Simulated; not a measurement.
# Cl8Ag2Au2, r2SCAN: a self-consistent calculation at fixed positions

Program: an electronic-structure code (development build), plane waves with its own PAW datasets. The cell matches entry 7209314 of the Crystallography Open Database, at 1.002 times its volume per atom.

## Input

Lengths are in Å, energies in eV and positions fractional. Keys for the starting density, mixing and convergence are left out.

```yaml
crystal:
  lattice:
    - [-10.15708311, 2.05212906, 5.51040438]
    - [3.07642219, -2.05212906, 5.51040438]
    - [10.15708311, 2.05212906, -5.51040438]
  atoms:
    - { symbol: Cl, position: [0.3042, 0.1299, 0.4509] }
    - { symbol: Cl, position: [0.821, 0.3701, 0.1743] }
    - { symbol: Cl, position: [0.6958, 0.8701, 0.5491] }
    - { symbol: Cl, position: [0.179, 0.6299, 0.8257] }
    - { symbol: Cl, position: [0.2339, 0.3246, 0.1451] }
    - { symbol: Cl, position: [0.3205, 0.1754, 0.9093] }
    - { symbol: Cl, position: [0.7661, 0.6754, 0.8549] }
    - { symbol: Cl, position: [0.6795, 0.8246, 0.0907] }
    - { symbol: Ag, position: [0.7415, 0.25, 0.4915] }
    - { symbol: Ag, position: [0.2585, 0.75, 0.5085] }
    - { symbol: Au, position: [0.0, 0.0, 0.0] }
    - { symbol: Au, position: [0.5, 0.5, 0.0] }
kpoints:
  mp_grid: { grid: [5, 3, 5], shift: [0.0, 0.0, 0.5] }
magnetization:
  spin_polarized: false
scf:
  occupations: { method: fermi_dirac }
  lower_state_search: "off"
hamiltonian:
  pseudopotentials: { kind: paw }
  xc: r2scan
basis:
  ecutwfc: 500
```

## Result

- Free energy: -50209.4579 eV per cell, -4184.1215 eV per atom (its zero depends on the PAW datasets)
- Energy extrapolated to zero smearing: -50209.4563 eV per cell
- Valence electrons: 132
- k-points at the start of the run: 38
- Spin: not polarised

Electrons near each atom are the smooth valence density's integral over a sphere (radii in Å: Cl 1.28, Ag 1.40, Au 1.40). The spheres may overlap, only waves up to 11 Å⁻¹ are summed, and the values aren't ionic charges.

| Atom | Electrons |
|---|---|
| Cl 1 | 6.23 |
| Cl 2 | 6.23 |
| Cl 3 | 6.23 |
| Cl 4 | 6.23 |
| Cl 5 | 6.24 |
| Cl 6 | 6.24 |
| Cl 7 | 6.24 |
| Cl 8 | 6.24 |
| Ag 9 | 17.84 |
| Ag 10 | 17.84 |
| Au 11 | 18.05 |
| Au 12 | 18.05 |

Long-wave Fourier components of the smooth valence density, as its integral over the cell times exp(-iG·r), in electrons:

| h k l | d, Å | Re | Im |
|---|---|---|---|
| 2 0 -2 | 5.777 | 3.10 | 0.00 |
| 1 -1 -1 | 5.567 | 63.7 | 0.00 |
| 1 1 -1 | 5.510 | 2.14 | 0.00 |
| 0 0 1 | 3.851 | 7.08 | 0.00 |
| 1 -1 0 | 3.851 | 7.08 | 0.00 |
| 0 1 -1 | 3.846 | 3.62 | 0.00 |
| 1 0 0 | 3.846 | -3.62 | 0.00 |
| 1 0 -2 | 3.487 | -14.0 | 0.00 |
| 2 -1 -1 | 3.487 | 14.0 | 0.00 |
| 1 1 -2 | 3.476 | 45.4 | 0.00 |
| 2 0 -1 | 3.476 | 45.4 | 0.00 |
| 3 -1 -3 | 3.305 | -1.89 | 0.00 |
| 3 1 -3 | 3.270 | 32.8 | 0.00 |
| 0 2 0 | 3.155 | -11.8 | 0.00 |

This state isn't known to be the ground state.
